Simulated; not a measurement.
# P2Co2Nb8, a composed functional: a self-consistent calculation at fixed positions

Program: an electronic-structure code (development build), plane waves with its own PAW datasets. The cell is a slab in vacuum. It was generated, and needn't be a real material.

## Input

Lengths are in Å, energies in eV and positions fractional. Keys for the starting density, mixing and convergence are left out.

```yaml
crystal:
  lattice:
    - [6.268604, 0.0, 0.0]
    - [-0.509408, 5.140751, 0.0]
    - [0.0, 0.0, 16.873844]
  atoms:
    - { symbol: P, position: [0.50485, 0.240247, 0.100427] }
    - { symbol: P, position: [0.513753, 0.759075, 0.092855] }
    - { symbol: Co, position: [0.053558, 0.251, 0.277013] }
    - { symbol: Co, position: [0.08151, 0.753396, 0.272415] }
    - { symbol: Nb, position: [0.692253, 0.000986, 0.332617] }
    - { symbol: Nb, position: [0.183326, 9.6e-05, 0.033575] }
    - { symbol: Nb, position: [0.367517, 0.035412, 0.220324] }
    - { symbol: Nb, position: [0.867481, 0.002201, 0.148852] }
    - { symbol: Nb, position: [0.389852, 0.522973, 0.340703] }
    - { symbol: Nb, position: [0.828747, 0.499206, 0.021796] }
    - { symbol: Nb, position: [0.7085, 0.52409, 0.22145] }
    - { symbol: Nb, position: [0.187607, 0.490017, 0.150721] }
kpoints:
  mp_grid: { grid: [3, 4, 1], shift: [0.5, 0.5, 0.0] }
magnetization:
  spin_polarized: false
scf:
  occupations: { method: fermi_dirac }
  lower_state_search: "off"
hamiltonian:
  pseudopotentials: { kind: paw }
  xc:
    exchange: { pbe: { weight: 1.0, kappa: 0.97, mu: 0.1488 } }
    correlation: lyp
basis:
  ecutwfc: 420
```

## Result

- Free energy: -47715.8481 eV per cell, -3976.3207 eV per atom (its zero depends on the PAW datasets)
- Energy extrapolated to zero smearing: -47715.5407 eV per cell
- Valence electrons: 148
- k-points at the start of the run: 6
- Spin: not polarised

Electrons near each atom are the smooth valence density's integral over a sphere (radii in Å: P 1.39, Co 1.39, Nb 1.40). The spheres may overlap, only waves up to 11 Å⁻¹ are summed, and the values aren't ionic charges.

| Atom | Electrons |
|---|---|
| P 1 | 4.96 |
| P 2 | 4.75 |
| Co 3 | 16.83 |
| Co 4 | 16.86 |
| Nb 5 | 11.15 |
| Nb 6 | 11.19 |
| Nb 7 | 11.51 |
| Nb 8 | 11.26 |
| Nb 9 | 11.18 |
| Nb 10 | 11.04 |
| Nb 11 | 11.25 |
| Nb 12 | 11.33 |

Long-wave Fourier components of the smooth valence density, as its integral over the cell times exp(-iG·r), in electrons:

| h k l | d, Å | Re | Im |
|---|---|---|---|
| 0 0 1 | 16.874 | 34.2 | -110 |
| 0 0 2 | 8.437 | -46.3 | -16.5 |
| 1 0 0 | 6.238 | 19.5 | -9.18 |
| 1 0 1 | 5.851 | 0.29 | -14.3 |
| 1 0 -1 | 5.851 | 19.2 | 14.4 |
| 0 0 3 | 5.625 | 20.2 | 20.1 |
| 0 1 0 | 5.141 | 0.74 | -0.05 |
| 1 0 2 | 5.016 | -10.0 | 3.65 |
| 1 0 -2 | 5.016 | -9.01 | 13.5 |
| 0 1 1 | 4.918 | 0.55 | -2.19 |
| 0 1 -1 | 4.918 | 0.94 | 0.48 |
| 0 1 2 | 4.390 | -2.51 | -1.80 |
| 0 1 -2 | 4.390 | 0.45 | 2.38 |
| 0 0 4 | 4.218 | 21.5 | -25.1 |

This state isn't known to be the ground state.
